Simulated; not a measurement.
# YSe, a composed functional: a self-consistent calculation at fixed positions

Program: an electronic-structure code (development build), plane waves with its own PAW datasets. The cell is a known structure type with other elements put in, at an estimated volume, with no exact symmetry. It was generated, and needn't be a real material.

## Input

Lengths are in Å, energies in eV and positions fractional. Keys for the starting density, mixing and convergence are left out.

```yaml
crystal:
  lattice:
    - [0.01170588, 2.8734869, 2.840592]
    - [2.8825816, -0.01053659, 2.86283447]
    - [2.87100652, 2.8841543, 0.00103848]
  atoms:
    - { symbol: "Y", position: [0.45096, 0.558297, 0.466872] }
    - { symbol: Se, position: [0.97663, 0.999743, 0.020885] }
kpoints:
  mp_grid: { grid: [6, 5, 5], shift: [0.0, 0.5, 0.5] }
magnetization:
  spin_polarized: false
scf:
  occupations: { method: fermi_dirac, width: 0.0933 }
  lower_state_search: "off"
hamiltonian:
  pseudopotentials: { kind: paw }
  xc: { exchange: r2scan, correlation: pbesol }
basis:
  ecutwfc: 500
```

## Result

- Free energy: -9354.6493 eV per cell, -4677.3247 eV per atom (its zero depends on the PAW datasets)
- Energy extrapolated to zero smearing: -9354.6351 eV per cell
- Valence electrons: 27
- k-points at the start of the run: 76
- Spin: not polarised

Electrons near each atom are the smooth valence density's integral over a sphere (radii in Å: Y 1.40, Se 1.40). The spheres may overlap, only waves up to 11 Å⁻¹ are summed, and the values aren't ionic charges.

| Atom | Electrons |
|---|---|
| Y 1 | 8.92 |
| Se 2 | 15.34 |

Long-wave Fourier components of the smooth valence density, as its integral over the cell times exp(-iG·r), in electrons:

| h k l | d, Å | Re | Im |
|---|---|---|---|
| 0 1 0 | 3.330 | 6.22 | 2.15 |
| 1 1 1 | 3.313 | 5.88 | -0.68 |
| 0 0 1 | 3.312 | 5.85 | -2.76 |
| 1 0 0 | 3.295 | 5.97 | -0.07 |
| 1 0 1 | 2.884 | 15.0 | 2.65 |
| 0 1 1 | 2.871 | 15.4 | -2.16 |
| 1 1 0 | 2.851 | 15.4 | 1.27 |
| 0 1 -1 | 2.035 | 10.3 | -0.52 |
| 1 1 2 | 2.035 | 10.6 | 0.11 |
| 1 -1 0 | 2.035 | 10.1 | 2.95 |
| 1 2 1 | 2.031 | 10.7 | -0.47 |
| 2 1 1 | 2.020 | 10.3 | 2.55 |
| 1 0 -1 | 2.015 | 10.4 | 2.44 |
| 1 -1 1 | 1.741 | 5.30 | -1.50 |

This state isn't known to be the ground state.
